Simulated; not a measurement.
# Re4O8, a composed functional: a self-consistent calculation at fixed positions

Program: an electronic-structure code (development build), plane waves with its own PAW datasets. The cell is strained, with displaced atoms. It was generated, and needn't be a real material.

## Input

Lengths are in Å, energies in eV and positions fractional. Keys for the starting density, mixing and convergence are left out.

```yaml
crystal:
  lattice:
    - [4.698474, -0.004668, -0.001744]
    - [-0.005477, 5.52829, -4.7e-05]
    - [-0.001669, -3.8e-05, 4.493469]
  atoms:
    - { symbol: Re, position: [0.015789, 0.099695, 0.235915] }
    - { symbol: Re, position: [0.49436, 0.348336, 0.718468] }
    - { symbol: Re, position: [0.000858, 0.930422, 0.751924] }
    - { symbol: Re, position: [0.525028, 0.6185, 0.24528] }
    - { symbol: O, position: [0.218726, 0.369328, 0.111657] }
    - { symbol: O, position: [0.264241, 0.134094, 0.572825] }
    - { symbol: O, position: [0.75607, 0.133628, 0.873169] }
    - { symbol: O, position: [0.778719, 0.354462, 0.402355] }
    - { symbol: O, position: [0.798428, 0.654726, 0.898141] }
    - { symbol: O, position: [0.79341, 0.854617, 0.391869] }
    - { symbol: O, position: [0.263965, 0.901442, 0.156543] }
    - { symbol: O, position: [0.214268, 0.648408, 0.621041] }
kpoints:
  mp_grid: { grid: [4, 3, 4], shift: [0.0, 0.5, 0.0] }
magnetization:
  spin_polarized: false
scf:
  occupations: { method: fermi_dirac, width: 0.0131 }
  lower_state_search: "off"
hamiltonian:
  pseudopotentials: { kind: paw }
  xc: { exchange: r2scan, correlation: pbe }
basis:
  ecutwfc: 500
```

## Result

- Free energy: -48055.0705 eV per cell, -4004.5892 eV per atom (its zero depends on the PAW datasets)
- Energy extrapolated to zero smearing: -48055.0692 eV per cell
- Valence electrons: 108
- k-points at the start of the run: 26
- Spin: not polarised

Electrons near each atom are the smooth valence density's integral over a sphere (radii in Å: Re 1.40, O 0.95). The spheres may overlap, only waves up to 11 Å⁻¹ are summed, and the values aren't ionic charges.

| Atom | Electrons |
|---|---|
| Re 1 | 16.09 |
| Re 2 | 14.76 |
| Re 3 | 15.65 |
| Re 4 | 14.11 |
| O 5 | 5.88 |
| O 6 | 6.20 |
| O 7 | 6.18 |
| O 8 | 5.93 |
| O 9 | 5.82 |
| O 10 | 6.04 |
| O 11 | 6.12 |
| O 12 | 5.77 |

Long-wave Fourier components of the smooth valence density, as the integral over the cell of the density times exp(-iG·r), in electrons:

| h k l | d, Å | Re | Im |
|---|---|---|---|
| 0 1 0 | 5.528 | 6.34 | -3.62 |
| 1 0 0 | 4.699 | 5.62 | -0.07 |
| 0 0 1 | 4.494 | -2.82 | -1.39 |
| 1 -1 0 | 3.584 | 28.9 | -3.76 |
| 1 1 0 | 3.577 | 23.9 | -0.65 |
| 0 1 -1 | 3.487 | -2.89 | 0.06 |
| 0 1 1 | 3.487 | 4.34 | 2.63 |
| 1 0 -1 | 3.249 | 3.36 | 0.82 |
| 1 0 1 | 3.246 | 0.79 | 1.09 |
| 1 -1 -1 | 2.803 | -15.9 | 6.81 |
| 1 -1 1 | 2.801 | 17.0 | 0.62 |
| 1 1 -1 | 2.799 | 21.7 | -2.83 |
| 1 1 1 | 2.798 | -25.6 | 0.12 |
| 0 2 0 | 2.764 | 0.79 | -1.75 |

This state isn't known to be the ground state.
